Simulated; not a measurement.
# Ti6Pt2, PBE +U: a self-consistent calculation at fixed positions

Program: an electronic-structure code (development build), plane waves with its own PAW datasets. The cell is strained, with displaced atoms. It was generated, and needn't be a real material.

## Input

Lengths are in Å, energies in eV and positions fractional. Keys for the starting density, mixing and convergence are left out.

```yaml
crystal:
  lattice:
    - [5.065069, -0.01566, -0.096723]
    - [-0.01566, 5.126334, -0.022617]
    - [-0.096723, -0.022617, 5.128126]
  atoms:
    - { symbol: Ti, position: [0.258653, 0.999909, 0.482699], spin: 1.0 }
    - { symbol: Ti, position: [0.496123, 0.760043, 0.005596], spin: -1.0 }
    - { symbol: Ti, position: [0.742315, 0.999572, 0.492986], spin: 1.0 }
    - { symbol: Ti, position: [0.500551, 0.252655, 0.988973], spin: -1.0 }
    - { symbol: Ti, position: [0.994223, 0.502885, 0.746613], spin: -1.0 }
    - { symbol: Ti, position: [0.996941, 0.487133, 0.248392], spin: 1.0 }
    - { symbol: Pt, position: [0.994892, 0.995906, 0.997489] }
    - { symbol: Pt, position: [0.487268, 0.501285, 0.49566] }
kpoints:
  mp_grid: { grid: [4, 4, 4], shift: [0.0, 0.5, 0.0] }
magnetization:
  spin_polarized: true
scf:
  occupations: { method: fermi_dirac }
hamiltonian:
  pseudopotentials: { kind: paw }
  xc: pbe
  hubbard:
    sites: [{ species: Ti, l: d, u_eff: 4.62 }]
    projectors: all-electron-ortho-atomic
basis:
  ecutwfc: 420
```

## Result

- Free energy: -40024.2607 eV per cell, -5003.0326 eV per atom (its zero depends on the PAW datasets)
- Energy extrapolated to zero smearing: -40024.1992 eV per cell
- Valence electrons: 108
- k-points at the start of the run: 32
- Spin: collinear
- Total spin moment of the cell: about -0.2 μB

Electrons near each atom are the smooth valence density's integral over a sphere (radii in Å: Ti 1.40, Pt 1.40). The spheres may overlap, only waves up to 11 Å⁻¹ are summed, and the values aren't ionic charges. The spin moments are the program's own, from other spheres that don't overlap.

| Atom | Electrons | Spin moment, μB |
|---|---|---|
| Ti 1 | 11.01 | 1.45 |
| Ti 2 | 11.00 | -1.54 |
| Ti 3 | 10.98 | 1.45 |
| Ti 4 | 10.99 | -1.56 |
| Ti 5 | 10.97 | -1.29 |
| Ti 6 | 10.99 | 1.32 |
| Pt 7 | 17.17 | 0.00 |
| Pt 8 | 17.18 | 0.02 |

Long-wave Fourier components of the smooth valence density, as its integral over the cell times exp(-iG·r), in electrons:

| h k l | d, Å | Re | Im |
|---|---|---|---|
| 0 1 0 | 5.126 | 0.49 | -0.11 |
| 0 0 1 | 5.125 | -0.06 | -1.35 |
| 1 0 0 | 5.062 | -0.99 | -0.36 |
| 1 0 -1 | 3.672 | 10.2 | 0.91 |
| 0 1 -1 | 3.641 | 9.17 | 0.99 |
| 1 -1 0 | 3.614 | 7.02 | 1.22 |
| 0 1 1 | 3.608 | 9.23 | -0.61 |
| 1 1 0 | 3.591 | 7.42 | 0.61 |
| 1 0 1 | 3.535 | 8.48 | 1.52 |
| 1 1 -1 | 2.988 | 2.54 | -0.14 |
| 1 -1 -1 | 2.983 | -0.82 | -0.93 |
| 1 -1 1 | 2.925 | 1.45 | -0.96 |
| 1 1 1 | 2.896 | -1.04 | -0.27 |
| 0 2 0 | 2.563 | 31.3 | 2.16 |

A later search on this cell and these settings reached a lower state, so the state above isn't the ground state.
